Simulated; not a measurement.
# Ba4Sb4Pt2, PBE with spin-orbit coupling: a self-consistent calculation at fixed positions

Program: an electronic-structure code (development build), plane waves with its own PAW datasets. The cell is a known structure type with other elements put in, at an estimated volume. It was generated, and needn't be a real material.

## Input

Lengths are in Å, energies in eV and positions fractional. Keys for the starting density, mixing and convergence are left out.

```yaml
crystal:
  lattice:
    - [0.0, 0.0, 6.95452]
    - [7.06124, -3.593273, 3.47726]
    - [7.06124, 3.593273, -3.47726]
  atoms:
    - { symbol: Ba, position: [0.29777, 0.06494, 0.66048] }
    - { symbol: Ba, position: [0.70223, 0.93506, 0.33952] }
    - { symbol: Ba, position: [0.20223, 0.66048, 0.06494] }
    - { symbol: Ba, position: [0.79777, 0.33952, 0.93506] }
    - { symbol: Sb, position: [0.29336, 0.81765, 0.40437] }
    - { symbol: Sb, position: [0.70664, 0.18235, 0.59563] }
    - { symbol: Sb, position: [0.20664, 0.40437, 0.81765] }
    - { symbol: Sb, position: [0.79336, 0.59563, 0.18235] }
    - { symbol: Pt, position: [0.25, 0.5, 0.5] }
    - { symbol: Pt, position: [0.75, 0.5, 0.5] }
kpoints:
  mp_grid: { grid: [4, 3, 3], shift: [0.5, 0.5, 0.5] }
magnetization:
  noncollinear: true
  spin_orbit: true
scf:
  occupations: { method: fermi_dirac, width: 0.0725 }
hamiltonian:
  pseudopotentials: { kind: paw_fr }
  xc: pbe
basis:
  ecutwfc: 420
```

## Result

- Free energy: -74888.3241 eV per cell, -7488.8324 eV per atom (its zero depends on the PAW datasets)
- Energy extrapolated to zero smearing: -74888.2398 eV per cell
- Valence electrons: 136
- k-points at the start of the run: 12
- Spin: spinor wavefunctions, with every site's spin moment under 0.01 μB

Electrons near each atom are the smooth valence density's integral over a sphere (radii in Å: Ba 1.40, Sb 1.40, Pt 1.40). The spheres may overlap, only waves up to 11 Å⁻¹ are summed, and the values aren't ionic charges.

| Atom | Electrons |
|---|---|
| Ba 1 | 7.38 |
| Ba 2 | 7.38 |
| Ba 3 | 7.38 |
| Ba 4 | 7.38 |
| Sb 5 | 13.16 |
| Sb 6 | 13.16 |
| Sb 7 | 13.16 |
| Sb 8 | 13.16 |
| Pt 9 | 16.92 |
| Pt 10 | 16.92 |

Long-wave Fourier components of the smooth valence density, as its integral over the cell times exp(-iG·r), in electrons:

| h k l | d, Å | Re | Im |
|---|---|---|---|
| 0 1 1 | 7.061 | 37.4 | 0.00 |
| 0 1 0 | 6.405 | -37.2 | 0.00 |
| 0 0 1 | 6.405 | -37.2 | 0.00 |
| 1 1 1 | 4.079 | -21.8 | 0.00 |
| 1 -1 -1 | 4.079 | 21.8 | 0.00 |
| 1 0 -2 | 4.079 | -21.8 | 0.00 |
| 1 2 0 | 4.079 | 21.8 | 0.00 |
| 0 1 2 | 3.938 | -25.6 | 0.00 |
| 0 2 1 | 3.938 | -25.6 | 0.00 |
| 0 1 -1 | 3.593 | -24.9 | 0.00 |
| 0 2 2 | 3.531 | -29.9 | 0.00 |
| 2 1 -1 | 3.477 | 32.8 | 0.00 |
| 0 2 0 | 3.203 | 19.2 | 0.00 |
| 0 0 2 | 3.203 | 19.2 | 0.00 |

This state isn't known to be the ground state.
